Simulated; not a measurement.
# KTiB2O6, a composed functional: a self-consistent calculation at fixed positions

Program: an electronic-structure code (development build), plane waves with its own PAW datasets. The cell is a known structure type with other elements put in, at an estimated volume. It was generated, and needn't be a real material.

## Input

Lengths are in Å, energies in eV and positions fractional. Keys for the starting density, mixing and convergence are left out.

```yaml
crystal:
  lattice:
    - [2.516777, 4.359186, 0.0]
    - [-2.516777, 4.359186, 0.0]
    - [-2.516777, 1.453059, 5.475671]
  atoms:
    - { symbol: K, position: [0.0, 0.0, 0.0] }
    - { symbol: Ti, position: [0.5, 0.0, 0.5] }
    - { symbol: B, position: [0.7658, 0.4684, 0.2974] }
    - { symbol: B, position: [0.2342, 0.5316, 0.7026] }
    - { symbol: O, position: [0.0767, 0.2869, 0.2905] }
    - { symbol: O, position: [0.6364, 0.7862, 0.2905] }
    - { symbol: O, position: [0.5774, 0.3459, 0.2905] }
    - { symbol: O, position: [0.9233, 0.7131, 0.7095] }
    - { symbol: O, position: [0.3636, 0.2138, 0.7095] }
    - { symbol: O, position: [0.4226, 0.6541, 0.7095] }
kpoints:
  mp_grid: { grid: [4, 5, 4], shift: [0.5, 0.5, 0.0] }
magnetization:
  spin_polarized: false
scf:
  occupations: { method: fermi_dirac }
  lower_state_search: "off"
hamiltonian:
  pseudopotentials: { kind: paw }
  xc: { exchange: r2scan, correlation: pbe }
basis:
  ecutwfc: 500
```

## Result

- Free energy: -7781.4593 eV per cell, -778.1459 eV per atom (its zero depends on the PAW datasets)
- Energy extrapolated to zero smearing: -7781.3947 eV per cell
- Valence electrons: 63
- k-points at the start of the run: 40
- Spin: not polarised

Electrons near each atom are the smooth valence density's integral over a sphere (radii in Å: K 1.40, Ti 1.40, B 1.15, O 0.95). The spheres may overlap, only waves up to 11 Å⁻¹ are summed, and the values aren't ionic charges.

| Atom | Electrons |
|---|---|
| K 1 | 7.84 |
| Ti 2 | 12.04 |
| B 3 | 5.31 |
| B 4 | 5.31 |
| O 5 | 5.89 |
| O 6 | 5.89 |
| O 7 | 5.89 |
| O 8 | 5.89 |
| O 9 | 5.89 |
| O 10 | 5.89 |

Long-wave Fourier components of the smooth valence density, as its integral over the cell times exp(-iG·r), in electrons:

| h k l | d, Å | Re | Im |
|---|---|---|---|
| 0 0 1 | 5.476 | -12.2 | 0.00 |
| 0 1 1 | 4.213 | -8.87 | 0.00 |
| 1 0 0 | 4.213 | -8.87 | 0.00 |
| 1 1 0 | 4.213 | -8.87 | 0.00 |
| 0 1 0 | 3.850 | 5.52 | 0.00 |
| 1 0 -1 | 3.850 | 5.52 | 0.00 |
| 1 1 1 | 3.850 | 5.52 | 0.00 |
| 0 1 2 | 2.989 | 22.3 | 0.00 |
| 1 0 1 | 2.989 | 22.3 | 0.00 |
| 1 1 -1 | 2.989 | 22.3 | 0.00 |
| 0 0 2 | 2.738 | -12.6 | 0.00 |
| 0 1 -1 | 2.624 | 6.72 | 0.00 |
| 1 0 -2 | 2.624 | 6.72 | 0.00 |
| 1 1 2 | 2.624 | 6.72 | 0.00 |

This state isn't known to be the ground state.
